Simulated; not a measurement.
# Cd2, r2SCAN: a self-consistent calculation at fixed positions

Program: an electronic-structure code (development build), plane waves with its own PAW datasets. The cell is a known structure type with other elements put in, at an estimated volume. It was generated, and needn't be a real material.

## Input

Lengths are in Å, energies in eV and positions fractional. Keys for the starting density, mixing and convergence are left out.

```yaml
crystal:
  lattice:
    - [3.180899, 0.0, 0.0]
    - [-1.59045, 2.754742, 0.0]
    - [0.0, 0.0, 5.916234]
  atoms:
    - { symbol: Cd, position: [0.33333, 0.66667, 0.25] }
    - { symbol: Cd, position: [0.66666, 0.33333, 0.75] }
kpoints:
  mp_grid: { grid: [6, 6, 3], shift: [0.0, 0.0, 0.0] }
magnetization:
  spin_polarized: false
scf:
  occupations: { method: fermi_dirac }
  lower_state_search: "off"
hamiltonian:
  pseudopotentials: { kind: paw }
  xc: r2scan
basis:
  ecutwfc: 500
```

## Result

- Free energy: -16536.1861 eV per cell, -8268.0931 eV per atom (its zero depends on the PAW datasets)
- Energy extrapolated to zero smearing: -16536.1706 eV per cell
- Valence electrons: 40
- k-points at the start of the run: 14
- Spin: not polarised

Electrons near each atom are the smooth valence density's integral over a sphere (radii in Å: Cd 1.40). The spheres may overlap, only waves up to 11 Å⁻¹ are summed, and the values aren't ionic charges.

| Atom | Electrons |
|---|---|
| Cd 1 | 18.63 |
| Cd 2 | 18.63 |

Long-wave Fourier components of the smooth valence density, as its integral over the cell times exp(-iG·r), in electrons:

| h k l | d, Å | Re | Im |
|---|---|---|---|
| 0 0 2 | 2.958 | -26.7 | 0.00 |
| 0 1 0 | 2.755 | -12.6 | 0.00 |
| 1 0 0 | 2.755 | -12.6 | 0.00 |
| 1 -1 0 | 2.755 | -12.6 | 0.00 |
| 0 1 1 | 2.497 | 20.2 | 0.00 |
| 0 1 -1 | 2.497 | -20.2 | 0.00 |
| 1 0 1 | 2.497 | -20.2 | 0.00 |
| 1 0 -1 | 2.497 | 20.2 | 0.00 |
| 1 -1 1 | 2.497 | 20.2 | 0.00 |
| 1 -1 -1 | 2.497 | -20.2 | 0.00 |
| 0 1 2 | 2.016 | 9.36 | 0.00 |
| 0 1 -2 | 2.016 | 9.36 | 0.00 |
| 1 0 2 | 2.016 | 9.36 | 0.00 |
| 1 0 -2 | 2.016 | 9.36 | 0.00 |

This state isn't known to be the ground state.
